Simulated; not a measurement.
# Zr2Sb2Al2O7, PBEsol: a self-consistent calculation at fixed positions

Program: an electronic-structure code (development build), plane waves with its own PAW datasets. The cell is a known structure type with other elements put in, then strained and with its atoms displaced. It was generated, and needn't be a real material.

## Input

Lengths are in Å, energies in eV and positions fractional. Keys for the starting density, mixing and convergence are left out.

```yaml
crystal:
  lattice:
    - [5.338759, 0.012305, 0.001644]
    - [-2.658723, 4.574476, 0.004579]
    - [0.002348, 0.008907, 7.612304]
  atoms:
    - { symbol: Zr, position: [0.31574, 0.656392, 0.594983] }
    - { symbol: Zr, position: [0.679976, 0.359559, 0.399507] }
    - { symbol: Sb, position: [0.344651, 0.668142, 0.163777] }
    - { symbol: Sb, position: [0.67669, 0.348472, 0.840479] }
    - { symbol: Al, position: [0.994284, 0.999841, 0.214917] }
    - { symbol: Al, position: [0.975508, 0.996028, 0.786104] }
    - { symbol: O, position: [0.166168, 0.820981, 0.28325] }
    - { symbol: O, position: [0.165009, 0.320812, 0.287453] }
    - { symbol: O, position: [0.667018, 0.841909, 0.277393] }
    - { symbol: O, position: [0.852262, 0.162055, 0.711323] }
    - { symbol: O, position: [0.339318, 0.180275, 0.711051] }
    - { symbol: O, position: [0.853871, 0.669702, 0.696273] }
    - { symbol: O, position: [0.014199, 0.993727, 0.006158] }
kpoints:
  mp_grid: { grid: [4, 4, 3], shift: [0.5, 0.0, 0.0] }
magnetization:
  spin_polarized: false
scf:
  occupations: { method: fermi_dirac }
  lower_state_search: "off"
hamiltonian:
  pseudopotentials: { kind: paw }
  xc: pbesol
basis:
  ecutwfc: 420
```

## Result

- Free energy: -26043.4960 eV per cell, -2003.3458 eV per atom (its zero depends on the PAW datasets)
- Energy extrapolated to zero smearing: -26043.3479 eV per cell
- Valence electrons: 102
- k-points at the start of the run: 24
- Spin: not polarised

Electrons near each atom are the smooth valence density's integral over a sphere (radii in Å: Zr 1.40, Sb 1.40, Al 1.40, O 0.95). The spheres may overlap, only waves up to 11 Å⁻¹ are summed, and the values aren't ionic charges.

| Atom | Electrons |
|---|---|
| Zr 1 | 9.88 |
| Zr 2 | 9.90 |
| Sb 3 | 14.67 |
| Sb 4 | 14.02 |
| Al 5 | 6.85 |
| Al 6 | 6.53 |
| O 7 | 5.93 |
| O 8 | 5.94 |
| O 9 | 6.04 |
| O 10 | 5.96 |
| O 11 | 5.83 |
| O 12 | 5.90 |
| O 13 | 5.91 |

Long-wave Fourier components of the smooth valence density, as its integral over the cell times exp(-iG·r), in electrons:

| h k l | d, Å | Re | Im |
|---|---|---|---|
| 0 0 1 | 7.612 | -4.21 | -1.00 |
| 1 0 0 | 4.622 | -4.01 | -0.14 |
| 1 -1 0 | 4.603 | -5.09 | -0.41 |
| 0 1 0 | 4.581 | -8.81 | 1.14 |
| 1 0 1 | 3.954 | -12.0 | 2.06 |
| 1 0 -1 | 3.948 | 18.8 | -1.58 |
| 1 -1 -1 | 3.940 | -11.2 | 0.28 |
| 1 -1 1 | 3.938 | 21.7 | -0.20 |
| 0 1 1 | 3.929 | 23.0 | -0.85 |
| 0 1 -1 | 3.921 | -10.3 | 0.71 |
| 0 0 2 | 3.806 | -27.1 | -1.83 |
| 1 0 2 | 2.941 | -17.9 | -0.46 |
| 1 0 -2 | 2.936 | 20.6 | 0.34 |
| 1 -1 -2 | 2.934 | -18.2 | -0.90 |

This state isn't known to be the ground state.
